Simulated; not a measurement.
# Br8Sm4, a composed functional: a self-consistent calculation at fixed positions

Program: an electronic-structure code (development build), plane waves with its own PAW datasets. The cell is a known structure type with other elements put in, at an estimated volume. It was generated, and needn't be a real material.

## Input

Lengths are in Å, energies in eV and positions fractional. Keys for the starting density, mixing and convergence are left out.

```yaml
crystal:
  lattice:
    - [9.383774, 0.0, 0.0]
    - [0.0, 7.876579, 0.0]
    - [0.0, 0.0, 4.694491]
  atoms:
    - { symbol: Br, position: [0.832, 0.0245, 0.25] }
    - { symbol: Br, position: [0.168, 0.9755, 0.75] }
    - { symbol: Br, position: [0.332, 0.4755, 0.75] }
    - { symbol: Br, position: [0.668, 0.5245, 0.25] }
    - { symbol: Br, position: [0.4288, 0.1439, 0.25] }
    - { symbol: Br, position: [0.5712, 0.8561, 0.75] }
    - { symbol: Br, position: [0.9288, 0.3561, 0.75] }
    - { symbol: Br, position: [0.0712, 0.6439, 0.25] }
    - { symbol: Sm, position: [0.11607, 0.24978, 0.25] }
    - { symbol: Sm, position: [0.88393, 0.75022, 0.75] }
    - { symbol: Sm, position: [0.61607, 0.25022, 0.75] }
    - { symbol: Sm, position: [0.38393, 0.74978, 0.25] }
kpoints:
  mp_grid: { grid: [2, 3, 4], shift: [0.0, 0.0, 0.0] }
magnetization:
  spin_polarized: false
scf:
  occupations: { method: cold, width: 0.0319 }
  lower_state_search: "off"
hamiltonian:
  pseudopotentials: { kind: paw }
  xc:
    exchange: { pbe: { weight: 1.0, kappa: 1.067, mu: 0.1881 } }
    correlation: pbe
basis:
  ecutwfc: 420
```

## Result

- Free energy: -55000.1158 eV per cell, -4583.3430 eV per atom (its zero depends on the PAW datasets)
- Energy extrapolated to zero smearing: -55000.1113 eV per cell
- Valence electrons: 120
- k-points at the start of the run: 12
- Spin: not polarised

Electrons near each atom are the smooth valence density's integral over a sphere (radii in Å: Br 1.40, Sm 1.40). The spheres may overlap, only waves up to 11 Å⁻¹ are summed, and the values aren't ionic charges.

| Atom | Electrons |
|---|---|
| Br 1 | 6.10 |
| Br 2 | 6.10 |
| Br 3 | 6.10 |
| Br 4 | 6.10 |
| Br 5 | 6.17 |
| Br 6 | 6.17 |
| Br 7 | 6.17 |
| Br 8 | 6.17 |
| Sm 9 | 13.69 |
| Sm 10 | 13.69 |
| Sm 11 | 13.69 |
| Sm 12 | 13.69 |

Long-wave Fourier components of the smooth valence density, as its integral over the cell times exp(-iG·r), in electrons:

| h k l | d, Å | Re | Im |
|---|---|---|---|
| 1 1 0 | 6.033 | -1.55 | 0.00 |
| 1 -1 0 | 6.033 | -1.55 | 0.00 |
| 2 0 0 | 4.692 | 7.55 | 0.00 |
| 1 0 1 | 4.198 | -22.0 | 0.00 |
| 1 0 -1 | 4.198 | 22.0 | 0.00 |
| 2 1 0 | 4.031 | -30.7 | 0.00 |
| 2 -1 0 | 4.031 | 30.7 | 0.00 |
| 0 2 0 | 3.938 | -31.1 | 0.00 |
| 1 1 1 | 3.705 | -20.9 | 0.00 |
| 1 1 -1 | 3.705 | 20.9 | 0.00 |
| 1 -1 1 | 3.705 | 20.9 | 0.00 |
| 1 -1 -1 | 3.705 | -20.9 | 0.00 |
| 1 2 0 | 3.631 | -2.56 | 0.00 |
| 1 -2 0 | 3.631 | 2.56 | 0.00 |

A later search on this cell and these settings reached a state 11 meV per atom lower, so the state above isn't the ground state.
